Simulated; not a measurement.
# Fe2O2Cl2, r2SCAN: a self-consistent calculation at fixed positions

Program: an electronic-structure code (development build), plane waves with its own PAW datasets. The cell matches entry 9009191 of the Crystallography Open Database, at 0.995 times its volume per atom.

## Input

Lengths are in Å, energies in eV and positions fractional. Keys for the starting density, mixing and convergence are left out.

```yaml
crystal:
  lattice:
    - [3.74340205, 0.0, 0.0]
    - [0.0, 3.29419381, 0.0]
    - [0.0, 0.0, 7.63654019]
  atoms:
    - { symbol: Fe, position: [0.0, 0.5, 0.097], spin: 4.0 }
    - { symbol: Fe, position: [0.5, 0.0, 0.903], spin: 4.0 }
    - { symbol: O, position: [0.0, 0.0, 0.917] }
    - { symbol: O, position: [0.5, 0.5, 0.083] }
    - { symbol: Cl, position: [0.0, 0.0, 0.305] }
    - { symbol: Cl, position: [0.5, 0.5, 0.695] }
kpoints:
  mp_grid: { grid: [5, 6, 3], shift: [0.0, 0.0, 0.0] }
magnetization:
  spin_polarized: true
scf:
  occupations: { method: fermi_dirac }
hamiltonian:
  pseudopotentials: { kind: paw }
  xc: r2scan
basis:
  ecutwfc: 500
```

## Result

- Free energy: -12278.0791 eV per cell, -2046.3465 eV per atom (its zero depends on the PAW datasets)
- Energy extrapolated to zero smearing: -12278.0361 eV per cell
- Valence electrons: 58
- k-points at the start of the run: 24
- Spin: collinear
- Total spin moment of the cell: about 9.4 μB

Electrons near each atom are the smooth valence density's integral over a sphere (radii in Å: Fe 1.40, O 0.95, Cl 1.28). The spheres may overlap, only waves up to 11 Å⁻¹ are summed, and the values aren't ionic charges. The spin moments are the program's own, from other spheres that don't overlap.

| Atom | Electrons | Spin moment, μB |
|---|---|---|
| Fe 1 | 16.04 | 3.62 |
| Fe 2 | 16.04 | 3.62 |
| O 3 | 5.79 | 0.40 |
| O 4 | 5.79 | 0.40 |
| Cl 5 | 6.31 | 0.23 |
| Cl 6 | 6.31 | 0.23 |

Long-wave Fourier components of the smooth valence density, as its integral over the cell times exp(-iG·r), in electrons:

| h k l | d, Å | Re | Im |
|---|---|---|---|
| 0 0 1 | 7.636 | 30.0 | 0.00 |
| 0 0 2 | 3.818 | 6.54 | 0.00 |
| 1 0 1 | 3.361 | 0.00 | -16.3 |
| 1 0 -1 | 3.361 | 0.00 | 16.3 |
| 0 1 1 | 3.025 | 0.00 | 10.6 |
| 0 1 -1 | 3.025 | 0.00 | -10.6 |
| 1 0 2 | 2.673 | 0.00 | -8.95 |
| 1 0 -2 | 2.673 | 0.00 | 8.95 |
| 0 0 3 | 2.546 | -0.64 | 0.00 |
| 0 1 2 | 2.494 | 0.00 | 28.7 |
| 0 1 -2 | 2.494 | 0.00 | -28.7 |
| 1 1 0 | 2.473 | -7.08 | 0.00 |
| 1 -1 0 | 2.473 | -7.08 | 0.00 |
| 1 1 1 | 2.353 | -10.8 | 0.00 |

This state isn't known to be the ground state.
